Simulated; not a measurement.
# TlIn, a composed functional: a self-consistent calculation at fixed positions

Program: an electronic-structure code (development build), plane waves with its own PAW datasets. The cell is a known structure type with other elements put in, then strained and with its atoms displaced. It was generated, and needn't be a real material.

## Input

Lengths are in Å, energies in eV and positions fractional. Keys for the starting density, mixing and convergence are left out.

```yaml
crystal:
  lattice:
    - [3.705697, 0.081834, 0.017411]
    - [0.081834, 3.76875, 0.108179]
    - [0.017411, 0.108179, 3.790679]
  atoms:
    - { symbol: Tl, position: [0.906425, 0.088229, 0.020046] }
    - { symbol: In, position: [0.453808, 0.327926, 0.477922] }
kpoints:
  mp_grid: { grid: [5, 5, 5], shift: [0.5, 0.0, 0.0] }
magnetization:
  spin_polarized: false
scf:
  occupations: { method: fermi_dirac }
  lower_state_search: "off"
hamiltonian:
  pseudopotentials: { kind: paw }
  xc: { exchange: rpbe, correlation: lyp }
basis:
  ecutwfc: 420
```

## Result

- Free energy: -17045.3337 eV per cell, -8522.6668 eV per atom (its zero depends on the PAW datasets)
- Energy extrapolated to zero smearing: -17045.3187 eV per cell
- Valence electrons: 26
- k-points at the start of the run: 63
- Spin: not polarised

Electrons near each atom are the smooth valence density's integral over a sphere (radii in Å: Tl 1.40, In 1.40). The spheres may overlap, only waves up to 11 Å⁻¹ are summed, and the values aren't ionic charges.

| Atom | Electrons |
|---|---|
| Tl 1 | 11.48 |
| In 2 | 11.60 |

Long-wave Fourier components of the smooth valence density, as its integral over the cell times exp(-iG·r), in electrons:

| h k l | d, Å | Re | Im |
|---|---|---|---|
| 0 0 1 | 3.786 | -0.43 | -2.32 |
| 0 1 0 | 3.761 | 3.01 | -12.4 |
| 1 0 0 | 3.703 | -1.51 | 2.10 |
| 0 1 1 | 2.748 | 7.23 | 2.60 |
| 1 1 0 | 2.698 | 7.45 | 6.91 |
| 1 0 1 | 2.657 | 11.4 | 5.44 |
| 1 0 -1 | 2.638 | 11.0 | 4.86 |
| 0 1 -1 | 2.595 | 9.14 | 2.90 |
| 1 -1 0 | 2.583 | 6.95 | 0.59 |
| 1 1 1 | 2.247 | 4.30 | -5.96 |
| 1 -1 -1 | 2.168 | -1.87 | 8.42 |
| 1 1 -1 | 2.151 | 2.53 | -4.25 |
| 1 -1 1 | 2.101 | -1.86 | 6.62 |
| 0 0 2 | 1.893 | 7.41 | 0.35 |

This state isn't known to be the ground state.
